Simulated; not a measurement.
# Ho5Tl5, PBE: a self-consistent calculation at fixed positions

Program: an electronic-structure code (development build), plane waves with its own PAW datasets. The cell is a slab in vacuum. It was generated, and needn't be a real material.

## Input

Lengths are in Å, energies in eV and positions fractional. Keys for the starting density, mixing and convergence are left out.

```yaml
crystal:
  lattice:
    - [5.885198, 0.0, 0.0]
    - [-0.163114, -4.244352, 0.0]
    - [0.0, 0.0, 18.924006]
  atoms:
    - { symbol: Ho, position: [0.246564, 0.237018, 0.056939] }
    - { symbol: Ho, position: [0.744358, 0.702035, 0.172842] }
    - { symbol: Ho, position: [0.227958, 0.189223, 0.295208] }
    - { symbol: Ho, position: [0.74113, 0.635425, 0.405834] }
    - { symbol: Ho, position: [0.232308, 0.12748, 0.524386] }
    - { symbol: Tl, position: [0.74555, 0.208901, 0.054187] }
    - { symbol: Tl, position: [0.264315, 0.736909, 0.175389] }
    - { symbol: Tl, position: [0.727355, 0.177804, 0.290271] }
    - { symbol: Tl, position: [0.234157, 0.648336, 0.403688] }
    - { symbol: Tl, position: [0.743761, 0.111802, 0.527031] }
kpoints:
  mp_grid: { grid: [3, 4, 1], shift: [0.0, 0.0, 0.0] }
magnetization:
  spin_polarized: false
scf:
  occupations: { method: fermi_dirac }
  lower_state_search: "off"
hamiltonian:
  pseudopotentials: { kind: paw }
  xc: pbe
basis:
  ecutwfc: 420
```

## Result

- Free energy: -113804.0189 eV per cell, -11380.4019 eV per atom (its zero depends on the PAW datasets)
- Energy extrapolated to zero smearing: -113802.2711 eV per cell
- Valence electrons: 170
- k-points at the start of the run: 7
- Spin: not polarised

Electrons near each atom are the smooth valence density's integral over a sphere (radii in Å: Ho 1.40, Tl 1.40). The spheres may overlap, only waves up to 11 Å⁻¹ are summed, and the values aren't ionic charges.

| Atom | Electrons |
|---|---|
| Ho 1 | 18.96 |
| Ho 2 | 19.00 |
| Ho 3 | 19.03 |
| Ho 4 | 18.99 |
| Ho 5 | 18.96 |
| Tl 6 | 11.39 |
| Tl 7 | 11.50 |
| Tl 8 | 11.50 |
| Tl 9 | 11.53 |
| Tl 10 | 11.39 |

Long-wave Fourier components of the smooth valence density, as its integral over the cell times exp(-iG·r), in electrons:

| h k l | d, Å | Re | Im |
|---|---|---|---|
| 0 0 1 | 18.924 | -22.9 | -87.0 |
| 0 0 2 | 9.462 | 20.7 | -10.5 |
| 0 0 3 | 6.308 | -13.2 | -17.0 |
| 1 0 0 | 5.881 | 1.10 | -6.86 |
| 1 0 1 | 5.616 | -1.05 | 0.82 |
| 1 0 -1 | 5.616 | -4.13 | -0.48 |
| 1 0 2 | 4.995 | -1.16 | -5.73 |
| 1 0 -2 | 4.995 | 4.46 | -8.52 |
| 0 0 4 | 4.731 | 9.77 | -22.7 |
| 1 0 3 | 4.301 | 7.58 | -7.34 |
| 1 0 -3 | 4.301 | -5.68 | -9.05 |
| 0 1 0 | 4.244 | 10.3 | -21.7 |
| 0 1 1 | 4.141 | -1.98 | 1.26 |
| 0 1 -1 | 4.141 | -10.9 | -10.5 |

This state isn't known to be the ground state.
